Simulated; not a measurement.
# Ni4Ca4Si4, PBE: a self-consistent calculation at fixed positions

Program: an electronic-structure code (development build), plane waves with its own PAW datasets. The cell is a known structure type with other elements put in, then strained and with its atoms displaced. It was generated, and needn't be a real material.

## Input

Lengths are in Å, energies in eV and positions fractional. Keys for the starting density, mixing and convergence are left out.

```yaml
crystal:
  lattice:
    - [6.74712, 0.004314, -0.002546]
    - [0.002551, 3.991968, 0.002988]
    - [-0.002909, 0.005775, 7.699214]
  atoms:
    - { symbol: Ni, position: [0.151448, 0.249364, 0.057525] }
    - { symbol: Ni, position: [0.362228, 0.759531, 0.556806] }
    - { symbol: Ni, position: [0.665008, 0.29933, 0.423441] }
    - { symbol: Ni, position: [0.854676, 0.738323, 0.922091] }
    - { symbol: Ca, position: [0.022699, 0.219365, 0.696307] }
    - { symbol: Ca, position: [0.459874, 0.756666, 0.175064] }
    - { symbol: Ca, position: [0.541123, 0.214566, 0.818748] }
    - { symbol: Ca, position: [0.9666, 0.756816, 0.315808] }
    - { symbol: Si, position: [0.277363, 0.257756, 0.391811] }
    - { symbol: Si, position: [0.245421, 0.72984, 0.882087] }
    - { symbol: Si, position: [0.774274, 0.22988, 0.113636] }
    - { symbol: Si, position: [0.751674, 0.769712, 0.625025] }
kpoints:
  mp_grid: { grid: [3, 5, 3], shift: [0.5, 0.5, 0.0] }
magnetization:
  spin_polarized: false
scf:
  occupations: { method: fermi_dirac }
  lower_state_search: "off"
hamiltonian:
  pseudopotentials: { kind: paw }
  xc: pbe
basis:
  ecutwfc: 420
```

## Result

- Free energy: -33173.2918 eV per cell, -2764.4410 eV per atom (its zero depends on the PAW datasets)
- Energy extrapolated to zero smearing: -33173.1437 eV per cell
- Valence electrons: 128
- k-points at the start of the run: 23
- Spin: not polarised

Electrons near each atom are the smooth valence density's integral over a sphere (radii in Å: Ni 1.38, Ca 1.40, Si 1.40). The spheres may overlap, only waves up to 11 Å⁻¹ are summed, and the values aren't ionic charges.

| Atom | Electrons |
|---|---|
| Ni 1 | 17.55 |
| Ni 2 | 17.54 |
| Ni 3 | 17.52 |
| Ni 4 | 17.63 |
| Ca 5 | 8.72 |
| Ca 6 | 8.67 |
| Ca 7 | 8.71 |
| Ca 8 | 8.66 |
| Si 9 | 3.35 |
| Si 10 | 3.41 |
| Si 11 | 3.41 |
| Si 12 | 3.44 |

Long-wave Fourier components of the smooth valence density, as its integral over the cell times exp(-iG·r), in electrons:

| h k l | d, Å | Re | Im |
|---|---|---|---|
| 0 0 1 | 7.699 | 1.18 | 0.80 |
| 1 0 0 | 6.747 | 0.94 | 1.95 |
| 1 0 -1 | 5.076 | 24.0 | -3.77 |
| 1 0 1 | 5.072 | 22.1 | -0.23 |
| 0 1 0 | 3.992 | -1.19 | 0.95 |
| 0 0 2 | 3.850 | 22.2 | 5.45 |
| 0 1 1 | 3.546 | -2.34 | 1.48 |
| 0 1 -1 | 3.542 | 7.07 | -6.02 |
| 1 1 0 | 3.438 | 1.57 | -6.48 |
| 1 -1 0 | 3.434 | 0.37 | -2.55 |
| 2 0 0 | 3.374 | -0.92 | 3.55 |
| 1 0 -2 | 3.345 | 31.1 | -6.50 |
| 1 0 2 | 3.343 | -34.2 | -1.86 |
| 1 1 1 | 3.140 | -39.1 | 0.64 |

This state isn't known to be the ground state.
